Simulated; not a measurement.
# BInTm3, LDA +U: a self-consistent calculation at fixed positions

Program: an electronic-structure code (development build), plane waves with its own PAW datasets. The cell is a known structure type with other elements put in, then strained and with its atoms displaced. It was generated, and needn't be a real material.

## Input

Lengths are in Å, energies in eV and positions fractional. Keys for the starting density, mixing and convergence are left out.

```yaml
crystal:
  lattice:
    - [4.752475, 0.038206, -0.007366]
    - [0.038206, 4.858721, 0.046188]
    - [-0.007366, 0.046188, 4.84565]
  atoms:
    - { symbol: B, position: [0.526592, 0.495421, 0.475491] }
    - { symbol: In, position: [0.995545, 0.019638, 0.990909] }
    - { symbol: Tm, position: [0.988905, 0.516673, 0.491447] }
    - { symbol: Tm, position: [0.476836, 0.005559, 0.521289] }
    - { symbol: Tm, position: [0.495798, 0.518825, 0.011433] }
kpoints:
  mp_grid: { grid: [4, 4, 4], shift: [0.5, 0.5, 0.0] }
magnetization:
  spin_polarized: false
scf:
  occupations: { method: fermi_dirac, width: 0.0611 }
hamiltonian:
  pseudopotentials: { kind: paw }
  xc: lda
  hubbard:
    projectors: all-electron-ortho-atomic
    sites: [{ species: Tm, l: f, u_eff: 5.5 }]
basis:
  ecutwfc: 420
```

## Result

- Free energy: -43646.7656 eV per cell, -8729.3531 eV per atom (its zero depends on the PAW datasets)
- Energy extrapolated to zero smearing: -43646.6678 eV per cell
- Valence electrons: 85
- k-points at the start of the run: 32
- Spin: not polarised

Electrons near each atom are the smooth valence density's integral over a sphere (radii in Å: B 1.15, In 1.40, Tm 1.40). The spheres may overlap, only waves up to 11 Å⁻¹ are summed, and the values aren't ionic charges.

| Atom | Electrons |
|---|---|
| B 1 | 2.94 |
| In 2 | 11.53 |
| Tm 3 | 21.09 |
| Tm 4 | 21.01 |
| Tm 5 | 21.05 |

Eigenvalues of the Hubbard occupation matrices (for one spin):

- Tm 3 4f: 0.34 0.99 0.99 1.00 1.00 1.00 1.00
- Tm 4 4f: 0.34 0.99 0.99 1.00 1.00 1.00 1.00
- Tm 5 4f: 0.34 0.99 0.99 1.00 1.00 1.00 1.00

Long-wave Fourier components of the smooth valence density, as its integral over the cell times exp(-iG·r), in electrons:

| h k l | d, Å | Re | Im |
|---|---|---|---|
| 0 1 0 | 4.858 | -11.3 | 2.28 |
| 0 0 1 | 4.845 | -11.3 | 0.34 |
| 1 0 0 | 4.752 | -11.2 | -1.23 |
| 0 1 1 | 3.464 | -6.17 | 4.99 |
| 1 1 0 | 3.424 | -6.66 | -3.90 |
| 1 0 -1 | 3.398 | -7.30 | 1.84 |
| 0 1 -1 | 3.398 | -6.89 | -5.29 |
| 1 0 1 | 3.387 | -6.52 | -0.42 |
| 1 -1 0 | 3.370 | -6.42 | -2.62 |
| 1 1 1 | 2.811 | 51.0 | -2.83 |
| 1 -1 -1 | 2.787 | 49.9 | 10.8 |
| 1 1 -1 | 2.782 | 50.4 | 1.33 |
| 1 -1 1 | 2.747 | 49.9 | 6.65 |
| 0 2 0 | 2.429 | 47.3 | -8.46 |

This state isn't known to be the ground state.
